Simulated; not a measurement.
# Ag2O4In2, Hartree-Fock: a self-consistent calculation at fixed positions

Program: an electronic-structure code (development build), plane waves with its own PAW datasets. The cell is strained, with displaced atoms. It was generated, and needn't be a real material.

## Input

Lengths are in Å, energies in eV and positions fractional. Keys for the starting density, mixing and convergence are left out.

```yaml
crystal:
  lattice:
    - [4.905365, 2.853018, -0.054238]
    - [-1.604902, 2.800676, -0.021366]
    - [1.603559, 0.885405, 6.280264]
  atoms:
    - { symbol: Ag, position: [9.4e-05, 0.017449, 0.008323] }
    - { symbol: Ag, position: [0.510081, 0.517075, 0.997196] }
    - { symbol: O, position: [0.386763, 0.49364, 0.340512] }
    - { symbol: O, position: [0.884123, 0.991287, 0.327538] }
    - { symbol: O, position: [0.106244, 0.993293, 0.681961] }
    - { symbol: O, position: [0.617148, 0.469159, 0.670048] }
    - { symbol: In, position: [0.001192, 0.51047, 0.49573] }
    - { symbol: In, position: [0.489819, 0.980576, 0.499262] }
kpoints:
  mp_grid: { grid: [2, 4, 2], shift: [0, 0, 0] }
magnetization:
  spin_polarized: false
scf:
  occupations: { method: fermi_dirac }
hamiltonian:
  pseudopotentials: { kind: paw }
  xc: hf
basis:
  ecutwfc: 420
```

## Result

The hybrid ran on the mesh above. Its free energy and density were then corrected to a 4×6×3 mesh, by adding the change that a PBE run showed between the two meshes.

- Free energy: -28382.4934 eV per cell, -3547.8117 eV per atom (its zero depends on the PAW datasets)
- Valence electrons: 88
- k-points at the start of the run: 12
- Spin: not polarised

Electrons near each atom are the smooth valence density's integral over a sphere (radii in Å: Ag 1.40, O 0.95, In 1.40). The spheres may overlap, only waves up to 11 Å⁻¹ are summed, and the values aren't ionic charges.

| Atom | Electrons |
|---|---|
| Ag 1 | 18.25 |
| Ag 2 | 18.10 |
| O 3 | 5.88 |
| O 4 | 5.87 |
| O 5 | 5.85 |
| O 6 | 5.85 |
| In 7 | 11.54 |
| In 8 | 11.60 |

Long-wave Fourier components of the smooth valence density, as the integral over the cell of the density times exp(-iG·r), in electrons:

| h k l | d, Å | Re | Im |
|---|---|---|---|
| 0 0 1 | 6.297 | 1.07 | -0.54 |
| 1 0 0 | 5.463 | 0.26 | 0.68 |
| 1 0 1 | 4.823 | 0.56 | 0.46 |
| 1 0 -1 | 3.664 | 0.43 | 2.35 |
| 0 1 0 | 3.228 | 0.01 | 0.80 |
| 0 0 2 | 3.148 | 31.5 | 0.20 |
| 1 0 2 | 3.118 | -0.43 | -1.65 |
| 0 1 -1 | 2.888 | 0.00 | -0.42 |
| 0 1 1 | 2.857 | 1.16 | -1.70 |
| 2 0 1 | 2.798 | 24.0 | -3.17 |
| 1 1 0 | 2.791 | 23.5 | -2.87 |
| 1 -1 0 | 2.767 | 22.6 | 0.93 |
| 2 0 0 | 2.731 | 39.9 | -0.65 |
| 1 -1 1 | 2.684 | 41.1 | 1.11 |

This state isn't known to be the ground state.
